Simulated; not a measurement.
# La2, PBE: a self-consistent calculation at fixed positions

Program: an electronic-structure code (development build), plane waves with its own PAW datasets. The cell is a known structure type with other elements put in, at an estimated volume. It was generated, and needn't be a real material.

## Input

Lengths are in Å, energies in eV and positions fractional. Keys for the starting density, mixing and convergence are left out.

```yaml
crystal:
  lattice:
    - [1.951554, 3.38019, 0.0]
    - [-1.951554, 3.38019, 0.0]
    - [0.0, 0.0, 6.19209]
  atoms:
    - { symbol: La, position: [0.3333, 0.3334, 0.25] }
    - { symbol: La, position: [0.6666, 0.6667, 0.75] }
kpoints:
  mp_grid: { grid: [5, 5, 3], shift: [0.0, 0.0, 0.5] }
magnetization:
  spin_polarized: false
scf:
  occupations: { method: methfessel_paxton, width: 0.0167 }
  lower_state_search: "off"
hamiltonian:
  pseudopotentials: { kind: paw }
  xc: pbe
basis:
  ecutwfc: 420
```

## Result

- Free energy: -12500.0282 eV per cell, -6250.0141 eV per atom (its zero depends on the PAW datasets)
- Energy extrapolated to zero smearing: -12500.0280 eV per cell
- Valence electrons: 22
- k-points at the start of the run: 18
- Spin: not polarised

Electrons near each atom are the smooth valence density's integral over a sphere (radii in Å: La 1.40). The spheres may overlap, only waves up to 11 Å⁻¹ are summed, and the values aren't ionic charges.

| Atom | Electrons |
|---|---|
| La 1 | 8.21 |
| La 2 | 8.21 |

Long-wave Fourier components of the smooth valence density, as its integral over the cell times exp(-iG·r), in electrons:

| h k l | d, Å | Re | Im |
|---|---|---|---|
| 0 1 0 | 3.380 | -4.75 | 0.00 |
| 1 0 0 | 3.380 | -4.75 | 0.00 |
| 1 1 0 | 3.380 | -4.75 | 0.00 |
| 0 0 2 | 3.096 | -8.31 | 0.00 |
| 0 1 1 | 2.967 | -6.67 | 0.00 |
| 0 1 -1 | 2.967 | 6.67 | 0.00 |
| 1 0 1 | 2.967 | -6.67 | 0.00 |
| 1 0 -1 | 2.967 | 6.67 | 0.00 |
| 1 1 1 | 2.967 | 6.67 | 0.00 |
| 1 1 -1 | 2.967 | -6.67 | 0.00 |
| 0 1 2 | 2.283 | 2.29 | 0.00 |
| 0 1 -2 | 2.283 | 2.29 | 0.00 |
| 1 0 2 | 2.283 | 2.29 | 0.00 |
| 1 0 -2 | 2.283 | 2.29 | 0.00 |

This state isn't known to be the ground state.
